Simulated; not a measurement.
# SiCH6, r2SCAN: a self-consistent calculation at fixed positions

Program: an electronic-structure code (development build), plane waves with its own PAW datasets. The system is an isolated atom, molecule or cluster in a periodic box.

## Input

Lengths are in Å, energies in eV and positions fractional. Keys for the starting density, mixing and convergence are left out.

```yaml
crystal:
  lattice:
    - [12.473431, 0.0, 0.0]
    - [0.0, 13.716654, 0.0]
    - [0.0, 0.0, 13.348737]
  atoms:
    - { symbol: Si, position: [0.494103768, 0.483734367, 0.444298605] }
    - { symbol: C, position: [0.502161441, 0.546612861, 0.571045369] }
    - { symbol: H, position: [0.47913357, 0.372948823, 0.467915115] }
    - { symbol: H, position: [0.58987948, 0.481932524, 0.393253861] }
    - { symbol: H, position: [0.41012052, 0.512538875, 0.383228002] }
    - { symbol: H, position: [0.571367061, 0.521671976, 0.616771998] }
    - { symbol: H, position: [0.526108704, 0.627051177, 0.537033699] }
    - { symbol: H, position: [0.431730752, 0.5522307, 0.605761006] }
kpoints:
  mp_grid: { grid: [1, 1, 1], shift: [0.0, 0.0, 0.0] }
magnetization:
  spin_polarized: false
scf:
  occupations: { method: gaussian, width: 0.0854 }
  lower_state_search: "off"
hamiltonian:
  pseudopotentials: { kind: paw }
  xc: r2scan
basis:
  ecutwfc: 500
```

## Result

- Free energy: -986.4326 eV per cell, -123.3041 eV per atom (its zero depends on the PAW datasets)
- Energy extrapolated to zero smearing: -986.4326 eV per cell
- Valence electrons: 14
- k-points at the start of the run: 1
- Spin: not polarised

Electrons near each atom are the smooth valence density's integral over a sphere (radii in Å: Si 1.40, C 1.06, H 0.66). The spheres may overlap, only waves up to 11 Å⁻¹ are summed, and the values aren't ionic charges.

| Atom | Electrons |
|---|---|
| Si 1 | 4.25 |
| C 2 | 4.45 |
| H 3 | 0.70 |
| H 4 | 0.80 |
| H 5 | 0.79 |
| H 6 | 0.84 |
| H 7 | 0.73 |
| H 8 | 0.99 |

Long-wave Fourier components of the smooth valence density, as its integral over the cell times exp(-iG·r), in electrons:

| h k l | d, Å | Re | Im |
|---|---|---|---|
| 0 1 0 | 13.717 | -12.7 | 1.08 |
| 0 0 1 | 13.349 | -11.9 | 0.39 |
| 1 0 0 | 12.473 | -12.9 | -0.04 |
| 0 1 1 | 9.566 | 9.53 | -1.18 |
| 0 1 -1 | 9.566 | 12.0 | -0.57 |
| 1 1 0 | 9.228 | 11.6 | -1.01 |
| 1 -1 0 | 9.228 | 11.8 | 1.05 |
| 1 0 1 | 9.114 | 10.9 | -0.49 |
| 1 0 -1 | 9.114 | 11.3 | 0.56 |
| 1 1 1 | 7.591 | -8.55 | 1.22 |
| 1 1 -1 | 7.591 | -11.2 | 0.41 |
| 1 -1 1 | 7.591 | -11.0 | -0.37 |
| 1 -1 -1 | 7.591 | -9.07 | -1.34 |
| 0 2 0 | 6.858 | 9.40 | -2.02 |

This state isn't known to be the ground state.
